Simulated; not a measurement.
# Ag2F8Pd2, r2SCAN: a self-consistent calculation at fixed positions

Program: an electronic-structure code (development build), plane waves with its own PAW datasets. The cell is a known structure type with other elements put in, then strained and with its atoms displaced. It was generated, and needn't be a real material.

## Input

Lengths are in Å, energies in eV and positions fractional. Keys for the starting density, mixing and convergence are left out.

```yaml
crystal:
  lattice:
    - [0.03684, 5.67644, 0.008815]
    - [5.620339, 0.03684, 0.056919]
    - [2.775432, 2.848407, -5.108363]
  atoms:
    - { symbol: Ag, position: [0.239424, 0.243801, 0.505045] }
    - { symbol: Ag, position: [0.739716, 0.760091, 0.48934] }
    - { symbol: F, position: [0.533958, 0.030676, 0.248246] }
    - { symbol: F, position: [0.053558, 0.197931, 0.237138] }
    - { symbol: F, position: [0.215955, 0.719707, 0.240042] }
    - { symbol: F, position: [0.723623, 0.554476, 0.24489] }
    - { symbol: F, position: [0.945871, 0.791796, 0.773956] }
    - { symbol: F, position: [0.436127, 0.948431, 0.773148] }
    - { symbol: F, position: [0.289739, 0.460583, 0.75863] }
    - { symbol: F, position: [0.786435, 0.287137, 0.76158] }
    - { symbol: Pd, position: [0.496579, 0.996639, 0.01078] }
    - { symbol: Pd, position: [0.998568, 0.490132, 0.002662] }
kpoints:
  mp_grid: { grid: [4, 4, 4], shift: [0.0, 0.0, 0.0] }
magnetization:
  spin_polarized: false
scf:
  occupations: { method: cold, width: 0.0242 }
  lower_state_search: "off"
hamiltonian:
  pseudopotentials: { kind: paw }
  xc: r2scan
basis:
  ecutwfc: 500
```

## Result

- Free energy: -35648.4985 eV per cell, -2970.7082 eV per atom (its zero depends on the PAW datasets)
- Energy extrapolated to zero smearing: -35648.4981 eV per cell
- Valence electrons: 130
- k-points at the start of the run: 36
- Spin: not polarised

Electrons near each atom are the smooth valence density's integral over a sphere (radii in Å: Ag 1.40, F 0.96, Pd 1.40). The spheres may overlap, only waves up to 11 Å⁻¹ are summed, and the values aren't ionic charges.

| Atom | Electrons |
|---|---|
| Ag 1 | 17.71 |
| Ag 2 | 17.72 |
| F 3 | 6.84 |
| F 4 | 6.76 |
| F 5 | 6.79 |
| F 6 | 6.77 |
| F 7 | 6.75 |
| F 8 | 6.76 |
| F 9 | 6.79 |
| F 10 | 6.74 |
| Pd 11 | 18.66 |
| Pd 12 | 18.42 |

Long-wave Fourier components of the smooth valence density, as its integral over the cell times exp(-iG·r), in electrons:

| h k l | d, Å | Re | Im |
|---|---|---|---|
| 0 0 1 | 5.140 | 1.62 | -1.92 |
| 1 0 0 | 4.975 | 0.17 | -1.22 |
| 0 1 0 | 4.974 | 2.79 | 0.95 |
| 1 0 1 | 4.963 | 1.74 | 0.36 |
| 0 1 1 | 4.889 | 1.40 | -1.79 |
| 1 1 1 | 4.019 | -10.4 | 3.25 |
| 1 -1 0 | 3.968 | -8.98 | 2.28 |
| 1 1 0 | 3.192 | -50.8 | -4.50 |
| 1 -1 1 | 3.160 | -50.7 | -1.45 |
| 1 1 2 | 3.141 | -50.8 | -0.93 |
| 1 -1 -1 | 3.122 | -49.7 | -1.92 |
| 0 1 -1 | 2.953 | -2.67 | 1.68 |
| 1 0 -1 | 2.938 | -0.43 | -0.92 |
| 1 0 2 | 2.930 | -3.06 | 0.91 |

This state isn't known to be the ground state.
